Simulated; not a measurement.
# ClBi2O4Yb, PBE: a self-consistent calculation at fixed positions

Program: an electronic-structure code (development build), plane waves with its own PAW datasets. The cell is strained, with displaced atoms. It was generated, and needn't be a real material.

## Input

Lengths are in Å, energies in eV and positions fractional. Keys for the starting density, mixing and convergence are left out.

```yaml
crystal:
  lattice:
    - [3.949548, 0.010077, 0.045635]
    - [0.010077, 3.789363, -0.101638]
    - [0.105601, -0.235194, 8.729686]
  atoms:
    - { symbol: Cl, position: [0.999486, 0.997083, 0.503403] }
    - { symbol: Bi, position: [0.515876, 0.50582, 0.714902] }
    - { symbol: Bi, position: [0.501776, 0.515554, 0.266046] }
    - { symbol: O, position: [0.508984, 0.018288, 0.860232] }
    - { symbol: O, position: [0.99834, 0.503296, 0.848981] }
    - { symbol: O, position: [0.488886, 0.002979, 0.146018] }
    - { symbol: O, position: [0.992105, 0.487756, 0.153178] }
    - { symbol: Yb, position: [0.991765, 0.997395, 0.994071] }
kpoints:
  mp_grid: { grid: [5, 5, 2], shift: [0.5, 0.5, 0.0] }
magnetization:
  spin_polarized: false
scf:
  occupations: { method: fermi_dirac }
  lower_state_search: "off"
hamiltonian:
  pseudopotentials: { kind: paw }
  xc: pbe
basis:
  ecutwfc: 420
```

## Result

- Free energy: -41941.5354 eV per cell, -5242.6919 eV per atom (its zero depends on the PAW datasets)
- Energy extrapolated to zero smearing: -41941.4054 eV per cell
- Valence electrons: 85
- k-points at the start of the run: 26
- Spin: not polarised

Electrons near each atom are the smooth valence density's integral over a sphere (radii in Å: Cl 1.28, Bi 1.40, O 0.95, Yb 1.40). The spheres may overlap, only waves up to 11 Å⁻¹ are summed, and the values aren't ionic charges.

| Atom | Electrons |
|---|---|
| Cl 1 | 6.19 |
| Bi 2 | 12.66 |
| Bi 3 | 12.84 |
| O 4 | 5.68 |
| O 5 | 5.69 |
| O 6 | 5.73 |
| O 7 | 5.72 |
| Yb 8 | 22.17 |

Long-wave Fourier components of the smooth valence density, as its integral over the cell times exp(-iG·r), in electrons:

| h k l | d, Å | Re | Im |
|---|---|---|---|
| 0 0 1 | 8.718 | 25.8 | 0.52 |
| 0 0 2 | 4.359 | -1.29 | -0.98 |
| 1 0 0 | 3.949 | 3.86 | 2.31 |
| 0 1 0 | 3.785 | 3.90 | 0.71 |
| 1 0 1 | 3.630 | 15.1 | 1.94 |
| 1 0 -1 | 3.565 | 17.3 | -0.23 |
| 0 1 -1 | 3.542 | 16.5 | -1.32 |
| 0 1 1 | 3.406 | 17.3 | 0.25 |
| 1 0 2 | 2.962 | 33.0 | 2.75 |
| 0 1 -2 | 2.937 | 35.0 | -3.20 |
| 0 0 3 | 2.906 | 3.10 | 3.94 |
| 1 0 -2 | 2.892 | 32.6 | -2.62 |
| 0 1 2 | 2.785 | 33.2 | 2.21 |
| 1 1 0 | 2.741 | 15.6 | -0.60 |

This state isn't known to be the ground state.
